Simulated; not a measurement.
# ErHg3, PBE: a self-consistent calculation at fixed positions

Program: an electronic-structure code (development build), plane waves with its own PAW datasets. The cell is a known structure type with other elements put in, then strained and with its atoms displaced. It was generated, and needn't be a real material.

## Input

Lengths are in Å, energies in eV and positions fractional. Keys for the starting density, mixing and convergence are left out.

```yaml
crystal:
  lattice:
    - [4.666217, 0.033823, -0.018239]
    - [0.033823, 4.648405, -0.005473]
    - [-0.018239, -0.005473, 4.54919]
  atoms:
    - { symbol: Er, position: [0.025178, 0.971112, 0.029489] }
    - { symbol: Hg, position: [0.036925, 0.480667, 0.487233] }
    - { symbol: Hg, position: [0.504091, 0.020712, 0.517551] }
    - { symbol: Hg, position: [0.521163, 0.511577, 0.986453] }
kpoints:
  mp_grid: { grid: [4, 4, 4], shift: [0.5, 0.0, 0.5] }
magnetization:
  spin_polarized: false
scf:
  occupations: { method: fermi_dirac }
  lower_state_search: "off"
hamiltonian:
  pseudopotentials: { kind: paw }
  xc: pbe
basis:
  ecutwfc: 420
```

## Result

- Free energy: -53527.9193 eV per cell, -13381.9798 eV per atom (its zero depends on the PAW datasets)
- Energy extrapolated to zero smearing: -53527.6219 eV per cell
- Valence electrons: 82
- k-points at the start of the run: 32
- Spin: not polarised

Electrons near each atom are the smooth valence density's integral over a sphere (radii in Å: Er 1.40, Hg 1.40). The spheres may overlap, only waves up to 11 Å⁻¹ are summed, and the values aren't ionic charges.

| Atom | Electrons |
|---|---|
| Er 1 | 19.96 |
| Hg 2 | 18.60 |
| Hg 3 | 18.60 |
| Hg 4 | 18.59 |

Long-wave Fourier components of the smooth valence density, as the integral over the cell of the density times exp(-iG·r), in electrons:

| h k l | d, Å | Re | Im |
|---|---|---|---|
| 1 0 0 | 4.666 | 1.23 | -3.99 |
| 0 1 0 | 4.648 | 1.46 | 0.39 |
| 0 0 1 | 4.549 | 1.52 | -1.47 |
| 1 1 0 | 3.317 | 1.88 | 1.16 |
| 1 0 -1 | 3.270 | 2.86 | 8.54 |
| 1 -1 0 | 3.269 | 1.94 | -2.68 |
| 0 1 -1 | 3.255 | 1.08 | 8.39 |
| 0 1 1 | 3.247 | 2.05 | 5.62 |
| 1 0 1 | 3.244 | 1.10 | -4.31 |
| 1 1 -1 | 2.689 | 46.4 | -3.10 |
| 1 1 1 | 2.671 | 46.4 | -6.79 |
| 1 -1 -1 | 2.660 | 45.3 | -5.99 |
| 1 -1 1 | 2.650 | 44.5 | -9.47 |
| 2 0 0 | 2.333 | 39.0 | -11.1 |

This state isn't known to be the ground state. Spin polarisation was switched off, and a magnetic state may lie much lower.
